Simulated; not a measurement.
# B4Pb2Ag4, PBE with spin-orbit coupling: a self-consistent calculation at fixed positions

Program: an electronic-structure code (development build), plane waves with its own PAW datasets. The cell is a known structure type with other elements put in, at an estimated volume. It was generated, and needn't be a real material.

## Input

Lengths are in Å, energies in eV and positions fractional. Keys for the starting density, mixing and convergence are left out.

```yaml
crystal:
  lattice:
    - [2.838966, 4.356306, 3.273466]
    - [6.083513, 0.0, 0.0]
    - [-2.838966, 4.356306, -3.273466]
  atoms:
    - { symbol: B, position: [0.6207, 0.865, 0.7447] }
    - { symbol: B, position: [0.2447, 0.635, 0.1207] }
    - { symbol: B, position: [0.3793, 0.135, 0.2553] }
    - { symbol: B, position: [0.7553, 0.365, 0.8793] }
    - { symbol: Pb, position: [0.37882, 0.75, 0.87882] }
    - { symbol: Pb, position: [0.62118, 0.25, 0.12118] }
    - { symbol: Ag, position: [0.5, 0.0, 0.5] }
    - { symbol: Ag, position: [0.0, 0.5, 0.0] }
    - { symbol: Ag, position: [0.0, 0.5, 0.5] }
    - { symbol: Ag, position: [0.0, 0.0, 0.5] }
kpoints:
  mp_grid: { grid: [4, 4, 4], shift: [0.0, 0.0, 0.0] }
magnetization:
  noncollinear: true
  spin_orbit: true
scf:
  occupations: { method: fermi_dirac }
hamiltonian:
  pseudopotentials: { kind: paw_fr }
  xc: pbe
basis:
  ecutwfc: 420
```

## Result

- Free energy: -54872.1934 eV per cell, -5487.2193 eV per atom (its zero depends on the PAW datasets)
- Energy extrapolated to zero smearing: -54872.1023 eV per cell
- Valence electrons: 116
- k-points at the start of the run: 24
- Spin: spinor wavefunctions, with every site's spin moment under 0.01 μB

Electrons near each atom are the smooth valence density's integral over a sphere (radii in Å: B 1.15, Pb 1.40, Ag 1.40). The spheres may overlap, only waves up to 11 Å⁻¹ are summed, and the values aren't ionic charges.

| Atom | Electrons |
|---|---|
| B 1 | 2.82 |
| B 2 | 2.82 |
| B 3 | 2.82 |
| B 4 | 2.82 |
| Pb 5 | 12.34 |
| Pb 6 | 12.34 |
| Ag 7 | 18.31 |
| Ag 8 | 18.31 |
| Ag 9 | 18.14 |
| Ag 10 | 18.14 |

Long-wave Fourier components of the smooth valence density, as its integral over the cell times exp(-iG·r), in electrons:

| h k l | d, Å | Re | Im |
|---|---|---|---|
| 1 0 0 | 5.234 | 13.6 | 0.00 |
| 0 0 1 | 5.234 | -13.6 | 0.00 |
| 0 1 -1 | 4.981 | -18.6 | 0.00 |
| 1 1 0 | 4.981 | -18.6 | 0.00 |
| 1 0 1 | 4.356 | -6.45 | 0.00 |
| 1 0 -1 | 3.273 | -11.9 | 0.00 |
| 1 -1 1 | 3.162 | -19.1 | 0.00 |
| 1 1 1 | 3.162 | 19.1 | 0.00 |
| 2 1 0 | 3.068 | -11.1 | 0.00 |
| 0 1 -2 | 3.068 | 11.1 | 0.00 |
| 1 2 -1 | 3.036 | 10.7 | 0.00 |
| 1 -1 0 | 2.802 | -35.2 | 0.00 |
| 0 1 1 | 2.802 | -35.2 | 0.00 |
| 0 2 -1 | 2.684 | -29.1 | 0.00 |

This state isn't known to be the ground state.
